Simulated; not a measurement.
# Cl5Sm, B3LYP5: a self-consistent calculation at fixed positions

Program: an electronic-structure code (development build), plane waves with its own PAW datasets. The cell is a known structure type with other elements put in, at an estimated volume. It was generated, and needn't be a real material.

## Input

Lengths are in Å, energies in eV and positions fractional. Keys for the starting density, mixing and convergence are left out.

```yaml
crystal:
  lattice:
    - [3.057093, 5.295035, 0.0]
    - [-3.057093, 5.295035, 0.0]
    - [0.0, 0.0, 5.115952]
  atoms:
    - { symbol: Cl, position: [0.3333, 0.3334, 0.0] }
    - { symbol: Cl, position: [0.6666, 0.6667, 0.0] }
    - { symbol: Cl, position: [0.5, 0.5, 0.5] }
    - { symbol: Cl, position: [0.5, 0.0, 0.5] }
    - { symbol: Cl, position: [0.0, 0.5, 0.5] }
    - { symbol: Sm, position: [0.0, 0.0, 0.0] }
kpoints:
  mp_grid: { grid: [2, 2, 2], shift: [0, 0, 0] }
magnetization:
  spin_polarized: false
scf:
  occupations: { method: fermi_dirac }
hamiltonian:
  pseudopotentials: { kind: paw }
  xc: b3lyp5
basis:
  ecutwfc: 420
```

## Result

The hybrid ran on the mesh above. Its free energy and density were then corrected to a 4×4×4 mesh, by adding the change that a BLYP run showed between the two meshes.

- Free energy: -13663.7440 eV per cell, -2277.2907 eV per atom (its zero depends on the PAW datasets)
- Valence electrons: 51
- Spin: not polarised

Electrons near each atom are the smooth valence density's integral over a sphere (radii in Å: Cl 1.28, Sm 1.40). The spheres may overlap, only waves up to 11 Å⁻¹ are summed, and the values aren't ionic charges.

| Atom | Electrons |
|---|---|
| Cl 1 | 6.08 |
| Cl 2 | 6.08 |
| Cl 3 | 5.99 |
| Cl 4 | 5.99 |
| Cl 5 | 5.99 |
| Sm 6 | 13.46 |

Long-wave Fourier components of the smooth valence density, as its integral over the cell times exp(-iG·r), in electrons:

| h k l | d, Å | Re | Im |
|---|---|---|---|
| 0 1 0 | 5.295 | 0.88 | 0.00 |
| 1 0 0 | 5.295 | 0.88 | 0.00 |
| 1 1 0 | 5.295 | 0.89 | 0.00 |
| 0 0 1 | 5.116 | 6.86 | 0.00 |
| 0 1 1 | 3.679 | 10.2 | 0.00 |
| 0 1 -1 | 3.679 | 10.2 | 0.00 |
| 1 0 1 | 3.679 | 10.2 | 0.00 |
| 1 0 -1 | 3.679 | 10.2 | 0.00 |
| 1 1 1 | 3.679 | 10.2 | 0.00 |
| 1 1 -1 | 3.679 | 10.2 | 0.00 |
| 1 -1 0 | 3.057 | 12.3 | 0.00 |
| 1 2 0 | 3.057 | 12.3 | 0.00 |
| 2 1 0 | 3.057 | 12.3 | 0.00 |
| 0 2 0 | 2.647 | 13.5 | 0.00 |

This state isn't known to be the ground state.
